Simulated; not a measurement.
# Ni2F6, a composed functional: a self-consistent calculation at fixed positions

Program: an electronic-structure code (development build), plane waves with its own PAW datasets. The cell is a known structure type with other elements put in, then strained and with its atoms displaced. It was generated, and needn't be a real material.

## Input

Lengths are in Å, energies in eV and positions fractional. Keys for the starting density, mixing and convergence are left out.

```yaml
crystal:
  lattice:
    - [-0.005157, -2.674152, 4.089701]
    - [2.23994, -1.609785, -4.135719]
    - [3.031375, 1.59534, 4.119089]
  atoms:
    - { symbol: Ni, position: [0.994448, 0.989749, 0.994301] }
    - { symbol: Ni, position: [0.497222, 0.522437, 0.501997] }
    - { symbol: F, position: [0.421803, 0.92442, 0.767669] }
    - { symbol: F, position: [0.131457, 0.240961, 0.729022] }
    - { symbol: F, position: [0.742104, 0.582702, 0.746455] }
    - { symbol: F, position: [0.623433, 0.080083, 0.244391] }
    - { symbol: F, position: [0.889977, 0.746115, 0.241814] }
    - { symbol: F, position: [0.230057, 0.438591, 0.303716] }
kpoints:
  mp_grid: { grid: [5, 5, 4], shift: [0.5, 0.5, 0.0] }
magnetization:
  spin_polarized: false
scf:
  occupations: { method: methfessel_paxton, width: 0.1546 }
  lower_state_search: "off"
hamiltonian:
  pseudopotentials: { kind: paw }
  xc:
    exchange: { pbe: { weight: 1.0, kappa: 0.635, mu: 0.1284 } }
    correlation: lyp
basis:
  ecutwfc: 420
```

## Result

- Free energy: -16398.3974 eV per cell, -2049.7997 eV per atom (its zero depends on the PAW datasets)
- Energy extrapolated to zero smearing: -16398.3963 eV per cell
- Valence electrons: 78
- k-points at the start of the run: 51
- Spin: not polarised

Electrons near each atom are the smooth valence density's integral over a sphere (radii in Å: Ni 1.38, F 0.96). The spheres may overlap, only waves up to 11 Å⁻¹ are summed, and the values aren't ionic charges.

| Atom | Electrons |
|---|---|
| Ni 1 | 18.02 |
| Ni 2 | 18.10 |
| F 3 | 6.62 |
| F 4 | 6.63 |
| F 5 | 6.60 |
| F 6 | 6.63 |
| F 7 | 6.63 |
| F 8 | 6.61 |

Long-wave Fourier components of the smooth valence density, as its integral over the cell times exp(-iG·r), in electrons:

| h k l | d, Å | Re | Im |
|---|---|---|---|
| 0 0 1 | 4.470 | -1.81 | 1.01 |
| 1 -1 1 | 4.114 | 2.08 | -2.10 |
| 0 1 0 | 4.040 | 0.14 | 3.63 |
| 1 0 0 | 3.974 | -0.44 | 1.09 |
| 0 1 -1 | 3.602 | 29.8 | -0.02 |
| 1 -1 0 | 3.584 | 29.6 | 3.19 |
| 1 0 1 | 3.562 | 30.6 | 0.99 |
| 1 -1 2 | 2.668 | 21.4 | 0.83 |
| 0 1 1 | 2.621 | 27.9 | 1.47 |
| 1 0 -1 | 2.600 | 20.7 | 4.50 |
| 1 -2 1 | 2.485 | 8.56 | 3.39 |
| 2 -1 1 | 2.442 | 12.2 | 3.95 |
| 1 1 0 | 2.416 | 8.91 | 0.41 |
| 0 1 -2 | 2.276 | -0.57 | 2.24 |

This state isn't known to be the ground state.
